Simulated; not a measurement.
# Tm4Si4Al2, PBE: a self-consistent calculation at fixed positions

Program: an electronic-structure code (development build), plane waves with its own PAW datasets. The cell is strained, with displaced atoms. It was generated, and needn't be a real material.

## Input

Lengths are in Å, energies in eV and positions fractional. Keys for the starting density, mixing and convergence are left out.

```yaml
crystal:
  lattice:
    - [-0.209401, 5.812442, 4.127332]
    - [4.168349, -2.965103, 1.926284]
    - [4.129844, 2.782446, -2.107603]
  atoms:
    - { symbol: Tm, position: [0.25886, 0.991653, 0.421995] }
    - { symbol: Tm, position: [0.745442, 0.50146, 0.966057] }
    - { symbol: Tm, position: [0.255015, 0.574443, 0.027649] }
    - { symbol: Tm, position: [0.718822, 0.000107, 0.572587] }
    - { symbol: Si, position: [0.399581, 0.091428, 0.87307] }
    - { symbol: Si, position: [0.862571, 0.596627, 0.442017] }
    - { symbol: Si, position: [0.103842, 0.358589, 0.585761] }
    - { symbol: Si, position: [0.561354, 0.933561, 0.091382] }
    - { symbol: Al, position: [0.001121, 0.007725, 0.024778] }
    - { symbol: Al, position: [0.496657, 0.500024, 0.452074] }
kpoints:
  mp_grid: { grid: [3, 4, 4], shift: [0.5, 0.0, 0.5] }
magnetization:
  spin_polarized: false
scf:
  occupations: { method: fermi_dirac }
  lower_state_search: "off"
hamiltonian:
  pseudopotentials: { kind: paw }
  xc: pbe
basis:
  ecutwfc: 420
```

## Result

- Free energy: -55266.8513 eV per cell, -5526.6851 eV per atom (its zero depends on the PAW datasets)
- Energy extrapolated to zero smearing: -55266.1344 eV per cell
- Valence electrons: 114
- k-points at the start of the run: 24
- Spin: not polarised

Electrons near each atom are the smooth valence density's integral over a sphere (radii in Å: Tm 1.40, Si 1.40, Al 1.40). The spheres may overlap, only waves up to 11 Å⁻¹ are summed, and the values aren't ionic charges.

| Atom | Electrons |
|---|---|
| Tm 1 | 21.07 |
| Tm 2 | 21.01 |
| Tm 3 | 21.03 |
| Tm 4 | 21.04 |
| Si 5 | 3.82 |
| Si 6 | 3.45 |
| Si 7 | 3.36 |
| Si 8 | 3.89 |
| Al 9 | 2.04 |
| Al 10 | 2.19 |

Long-wave Fourier components of the smooth valence density, as its integral over the cell times exp(-iG·r), in electrons:

| h k l | d, Å | Re | Im |
|---|---|---|---|
| 1 0 0 | 6.708 | -7.49 | -0.63 |
| 0 0 1 | 5.195 | 2.98 | 0.22 |
| 0 1 0 | 5.146 | 2.99 | 9.10 |
| 1 -1 0 | 4.837 | -13.0 | -2.52 |
| 1 0 1 | 4.646 | -22.0 | -1.49 |
| 0 1 1 | 4.143 | -54.5 | 6.43 |
| 1 0 -1 | 3.721 | 20.6 | 0.02 |
| 1 -1 -1 | 3.623 | 5.73 | -1.99 |
| 1 1 0 | 3.599 | 0.39 | -3.55 |
| 1 -1 1 | 3.462 | -11.8 | -0.82 |
| 1 1 1 | 3.435 | 2.54 | -5.04 |
| 2 0 0 | 3.354 | -62.3 | -3.96 |
| 0 1 -1 | 3.308 | -58.4 | 8.10 |
| 2 -1 0 | 3.294 | 2.29 | 4.20 |

This state isn't known to be the ground state.
